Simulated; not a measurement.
# Ir4B4Cu4, PBE: a self-consistent calculation at fixed positions

Program: an electronic-structure code (development build), plane waves with its own PAW datasets. The cell is strained, with displaced atoms. It was generated, and needn't be a real material.

## Input

Lengths are in Å, energies in eV and positions fractional. Keys for the starting density, mixing and convergence are left out.

```yaml
crystal:
  lattice:
    - [-0.013339, 4.420314, 3.294322]
    - [0.033519, -4.428915, 3.305902]
    - [5.018753, -0.022443, -3.284605]
  atoms:
    - { symbol: Ir, position: [0.663422, 0.651605, 0.291511] }
    - { symbol: Ir, position: [0.322491, 0.358933, 0.694638] }
    - { symbol: Ir, position: [0.156381, 0.587633, 0.187284] }
    - { symbol: Ir, position: [0.322475, 0.844269, 0.734192] }
    - { symbol: B, position: [0.695377, 0.261332, 0.918656] }
    - { symbol: B, position: [0.370348, 0.743396, 0.056419] }
    - { symbol: B, position: [0.507297, 0.63044, 0.536944] }
    - { symbol: B, position: [0.072293, 0.991146, 0.489578] }
    - { symbol: Cu, position: [0.879056, 0.54367, 0.708033] }
    - { symbol: Cu, position: [0.798764, 0.164639, 0.282382] }
    - { symbol: Cu, position: [0.861796, 0.044314, 0.78808] }
    - { symbol: Cu, position: [0.336125, 0.148898, 0.268587] }
kpoints:
  mp_grid: { grid: [4, 4, 4], shift: [0.5, 0.5, 0.5] }
magnetization:
  spin_polarized: false
scf:
  occupations: { method: fermi_dirac }
  lower_state_search: "off"
hamiltonian:
  pseudopotentials: { kind: paw }
  xc: pbe
basis:
  ecutwfc: 420
```

## Result

- Free energy: -74863.9677 eV per cell, -6238.6640 eV per atom (its zero depends on the PAW datasets)
- Energy extrapolated to zero smearing: -74863.9189 eV per cell
- Valence electrons: 156
- k-points at the start of the run: 32
- Spin: not polarised

Electrons near each atom are the smooth valence density's integral over a sphere (radii in Å: Ir 1.40, B 1.15, Cu 1.40). The spheres may overlap, only waves up to 11 Å⁻¹ are summed, and the values aren't ionic charges.

| Atom | Electrons |
|---|---|
| Ir 1 | 16.43 |
| Ir 2 | 16.44 |
| Ir 3 | 16.44 |
| Ir 4 | 16.34 |
| B 5 | 2.96 |
| B 6 | 3.75 |
| B 7 | 3.43 |
| B 8 | 3.60 |
| Cu 9 | 18.75 |
| Cu 10 | 18.63 |
| Cu 11 | 18.91 |
| Cu 12 | 18.64 |

Long-wave Fourier components of the smooth valence density, as its integral over the cell times exp(-iG·r), in electrons:

| h k l | d, Å | Re | Im |
|---|---|---|---|
| 0 0 1 | 5.029 | -10.6 | 0.69 |
| 0 1 0 | 4.709 | -1.25 | -7.60 |
| 1 0 -1 | 4.681 | 4.57 | -16.3 |
| 1 0 0 | 4.675 | 5.68 | 1.80 |
| 0 1 -1 | 4.665 | 14.3 | 4.29 |
| 1 -1 0 | 4.424 | -5.44 | 4.74 |
| 1 -1 -1 | 3.339 | -8.54 | 7.17 |
| 1 -1 1 | 3.304 | -9.72 | 7.85 |
| 1 1 -1 | 3.300 | 6.43 | 2.95 |
| 0 1 1 | 2.847 | -7.66 | -0.65 |
| 1 0 -2 | 2.833 | 13.9 | -3.27 |
| 1 0 1 | 2.829 | 0.62 | 11.5 |
| 0 1 -2 | 2.818 | -15.0 | -12.7 |
| 1 1 0 | 2.767 | -0.55 | 2.47 |

This state isn't known to be the ground state.
